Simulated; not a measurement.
# Au4In6Rb, PBEsol: a self-consistent calculation at fixed positions

Program: an electronic-structure code (development build), plane waves with its own PAW datasets. The cell is a slab in vacuum. It was generated, and needn't be a real material.

## Input

Lengths are in Å, energies in eV and positions fractional. Keys for the starting density, mixing and convergence are left out.

```yaml
crystal:
  lattice:
    - [4.417923, 0.0, 0.0]
    - [-0.369041, -7.78902, 0.0]
    - [0.0, 0.0, 19.027073]
  atoms:
    - { symbol: Au, position: [0.021854, 0.555578, 0.097227] }
    - { symbol: Au, position: [0.490738, 0.855852, 0.262313] }
    - { symbol: Au, position: [0.523801, 0.050884, 0.113044] }
    - { symbol: Au, position: [0.474391, 0.246176, 0.256037] }
    - { symbol: In, position: [0.492752, 0.750991, 0.02861] }
    - { symbol: In, position: [0.507014, 0.553972, 0.190705] }
    - { symbol: In, position: [0.502212, 0.339282, 0.034093] }
    - { symbol: In, position: [0.989892, 0.252289, 0.155693] }
    - { symbol: In, position: [0.023815, 0.059458, 0.31222] }
    - { symbol: In, position: [0.008926, 0.864983, 0.158013] }
    - { symbol: Rb, position: [0.02263, 0.532951, 0.342506] }
kpoints:
  mp_grid: { grid: [4, 3, 1], shift: [0.0, 0.0, 0.0] }
magnetization:
  spin_polarized: false
scf:
  occupations: { method: cold, width: 0.0722 }
  lower_state_search: "off"
hamiltonian:
  pseudopotentials: { kind: paw }
  xc: pbesol
basis:
  ecutwfc: 420
```

## Result

- Free energy: -88397.8419 eV per cell, -8036.1674 eV per atom (its zero depends on the PAW datasets)
- Energy extrapolated to zero smearing: -88397.8384 eV per cell
- Valence electrons: 163
- k-points at the start of the run: 7
- Spin: not polarised

Electrons near each atom are the smooth valence density's integral over a sphere (radii in Å: Au 1.40, In 1.40, Rb 1.40). The spheres may overlap, only waves up to 11 Å⁻¹ are summed, and the values aren't ionic charges.

| Atom | Electrons |
|---|---|
| Au 1 | 17.98 |
| Au 2 | 17.83 |
| Au 3 | 17.94 |
| Au 4 | 17.89 |
| In 5 | 11.36 |
| In 6 | 11.54 |
| In 7 | 11.39 |
| In 8 | 11.59 |
| In 9 | 11.45 |
| In 10 | 11.54 |
| Rb 11 | 7.46 |

Long-wave Fourier components of the smooth valence density, as its integral over the cell times exp(-iG·r), in electrons:

| h k l | d, Å | Re | Im |
|---|---|---|---|
| 0 0 1 | 19.027 | 61.7 | -118 |
| 0 0 2 | 9.514 | -34.9 | -54.5 |
| 0 1 0 | 7.789 | 5.29 | -3.21 |
| 0 1 1 | 7.208 | -13.0 | -8.50 |
| 0 1 -1 | 7.208 | -2.49 | 13.7 |
| 0 0 3 | 6.342 | -3.36 | -5.84 |
| 0 1 2 | 6.027 | -17.7 | 11.7 |
| 0 1 -2 | 6.027 | -19.3 | 2.40 |
| 0 1 3 | 4.918 | 2.57 | 15.3 |
| 0 1 -3 | 4.918 | -5.26 | -12.6 |
| 0 0 4 | 4.757 | 0.20 | -26.3 |
| 1 0 0 | 4.413 | -24.1 | -5.20 |
| 1 0 1 | 4.299 | -20.5 | 14.7 |
| 1 0 -1 | 4.299 | -11.3 | -12.6 |

This state isn't known to be the ground state.
